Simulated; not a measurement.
# Ca2S2O8, PBE: a self-consistent calculation at fixed positions

Program: an electronic-structure code (development build), plane waves with its own PAW datasets. The cell matches entry 9017826 of the Crystallography Open Database, at 0.970 times its volume per atom.

## Input

Lengths are in Å, energies in eV and positions fractional. Keys for the starting density, mixing and convergence are left out.

```yaml
crystal:
  lattice:
    - [-3.08351139, 0.0, 3.44977117]
    - [0.0, -6.90944125, 0.0]
    - [3.08351139, 0.0, 3.44977117]
  atoms:
    - { symbol: Ca, position: [0.654, 0.25, 0.346] }
    - { symbol: Ca, position: [0.346, 0.75, 0.654] }
    - { symbol: S, position: [0.846, 0.75, 0.154] }
    - { symbol: S, position: [0.154, 0.25, 0.846] }
    - { symbol: O, position: [0.704, 0.92, 0.296] }
    - { symbol: O, position: [0.296, 0.08, 0.704] }
    - { symbol: O, position: [0.704, 0.58, 0.296] }
    - { symbol: O, position: [0.296, 0.42, 0.704] }
    - { symbol: O, position: [0.153, 0.75, 0.193] }
    - { symbol: O, position: [0.193, 0.25, 0.153] }
    - { symbol: O, position: [0.807, 0.75, 0.847] }
    - { symbol: O, position: [0.847, 0.25, 0.807] }
kpoints:
  mp_grid: { grid: [4, 3, 4], shift: [0.0, 0.0, 0.0] }
magnetization:
  spin_polarized: false
scf:
  occupations: { method: cold, width: 0.0433 }
hamiltonian:
  pseudopotentials: { kind: paw }
  xc: pbe
basis:
  ecutwfc: 420
```

## Result

- Free energy: -9983.3379 eV per cell, -831.9448 eV per atom (its zero depends on the PAW datasets)
- Energy extrapolated to zero smearing: -9983.3379 eV per cell
- Valence electrons: 80
- k-points at the start of the run: 14
- Spin: not polarised

Electrons near each atom are the smooth valence density's integral over a sphere (radii in Å: Ca 1.40, S 1.32, O 0.95). The spheres may overlap, only waves up to 11 Å⁻¹ are summed, and the values aren't ionic charges.

| Atom | Electrons |
|---|---|
| Ca 1 | 8.50 |
| Ca 2 | 8.50 |
| S 3 | 10.63 |
| S 4 | 10.63 |
| O 5 | 6.01 |
| O 6 | 6.01 |
| O 7 | 6.01 |
| O 8 | 6.01 |
| O 9 | 6.01 |
| O 10 | 6.01 |
| O 11 | 6.01 |
| O 12 | 6.01 |

Long-wave Fourier components of the smooth valence density, as its integral over the cell times exp(-iG·r), in electrons:

| h k l | d, Å | Re | Im |
|---|---|---|---|
| 0 0 1 | 4.598 | -0.30 | 0.00 |
| 1 0 0 | 4.598 | -0.30 | 0.00 |
| 0 1 1 | 3.828 | 4.79 | 0.00 |
| 0 1 -1 | 3.828 | -4.79 | 0.00 |
| 1 1 0 | 3.828 | -4.79 | 0.00 |
| 1 -1 0 | 3.828 | 4.79 | 0.00 |
| 0 2 0 | 3.455 | -26.9 | 0.00 |
| 1 0 1 | 3.450 | 26.4 | 0.00 |
| 1 0 -1 | 3.083 | -3.35 | 0.00 |
| 1 1 -1 | 2.816 | -13.4 | 0.00 |
| 1 -1 -1 | 2.816 | 13.4 | 0.00 |
| 0 2 1 | 2.762 | -6.70 | 0.00 |
| 0 2 -1 | 2.762 | -6.70 | 0.00 |
| 1 2 0 | 2.762 | -6.70 | 0.00 |

This state isn't known to be the ground state.
